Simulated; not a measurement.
# C2NH7, r2SCAN: a self-consistent calculation at fixed positions

Program: an electronic-structure code (development build), plane waves with its own PAW datasets. The system is an isolated atom, molecule or cluster in a periodic box.

## Input

Lengths are in Å, energies in eV and positions fractional. Keys for the starting density, mixing and convergence are left out.

```yaml
crystal:
  lattice:
    - [14.024492, 0.0, 0.0]
    - [0.0, 15.710708, 0.0]
    - [0.0, 0.0, 13.934708]
  atoms:
    - { symbol: C, position: [0.478570539, 0.431535918, 0.533382191] }
    - { symbol: "N", position: [0.493004907, 0.497254965, 0.457708152] }
    - { symbol: C, position: [0.52005108, 0.576646054, 0.510777344] }
    - { symbol: H, position: [0.456377406, 0.373836698, 0.497599469] }
    - { symbol: H, position: [0.418784428, 0.451835939, 0.578517236] }
    - { symbol: H, position: [0.54262502, 0.421877619, 0.571949789] }
    - { symbol: H, position: [0.553236137, 0.47784949, 0.421482764] }
    - { symbol: H, position: [0.465180434, 0.591738253, 0.557139145] }
    - { symbol: H, position: [0.530543495, 0.626163302, 0.46375513] }
    - { symbol: H, position: [0.581215572, 0.565920557, 0.553865744] }
kpoints:
  mp_grid: { grid: [1, 1, 1], shift: [0.0, 0.0, 0.0] }
magnetization:
  spin_polarized: false
scf:
  occupations: { method: gaussian, width: 0.0333 }
  lower_state_search: "off"
hamiltonian:
  pseudopotentials: { kind: paw }
  xc: r2scan
basis:
  ecutwfc: 500
```

## Result

- Free energy: -1000.7805 eV per cell, -100.0781 eV per atom (its zero depends on the PAW datasets)
- Energy extrapolated to zero smearing: -1000.7805 eV per cell
- Valence electrons: 20
- k-points at the start of the run: 1
- Spin: not polarised

Electrons near each atom are the smooth valence density's integral over a sphere (radii in Å: C 1.06, N 1.02, H 0.66). The spheres may overlap, only waves up to 11 Å⁻¹ are summed, and the values aren't ionic charges.

| Atom | Electrons |
|---|---|
| C 1 | 4.71 |
| N 2 | 5.41 |
| C 3 | 4.82 |
| H 4 | 0.90 |
| H 5 | 0.88 |
| H 6 | 0.93 |
| H 7 | 0.96 |
| H 8 | 0.96 |
| H 9 | 0.97 |
| H 10 | 0.93 |

Long-wave Fourier components of the smooth valence density, as its integral over the cell times exp(-iG·r), in electrons:

| h k l | d, Å | Re | Im |
|---|---|---|---|
| 0 1 0 | 15.711 | -17.9 | 0.15 |
| 1 0 0 | 14.024 | -19.1 | -0.05 |
| 0 0 1 | 13.935 | -18.8 | 0.59 |
| 1 1 0 | 10.462 | 16.3 | -0.09 |
| 1 -1 0 | 10.462 | 17.9 | 0.21 |
| 0 1 1 | 10.425 | 17.1 | -0.59 |
| 0 1 -1 | 10.425 | 16.5 | 0.18 |
| 1 0 1 | 9.885 | 18.1 | -0.44 |
| 1 0 -1 | 9.885 | 17.8 | 0.52 |
| 1 1 1 | 8.367 | -15.7 | 0.36 |
| 1 1 -1 | 8.367 | -14.8 | -0.05 |
| 1 -1 1 | 8.367 | -16.7 | 0.13 |
| 1 -1 -1 | 8.367 | -17.0 | -0.63 |
| 0 2 0 | 7.855 | 12.5 | -0.09 |

This state isn't known to be the ground state.
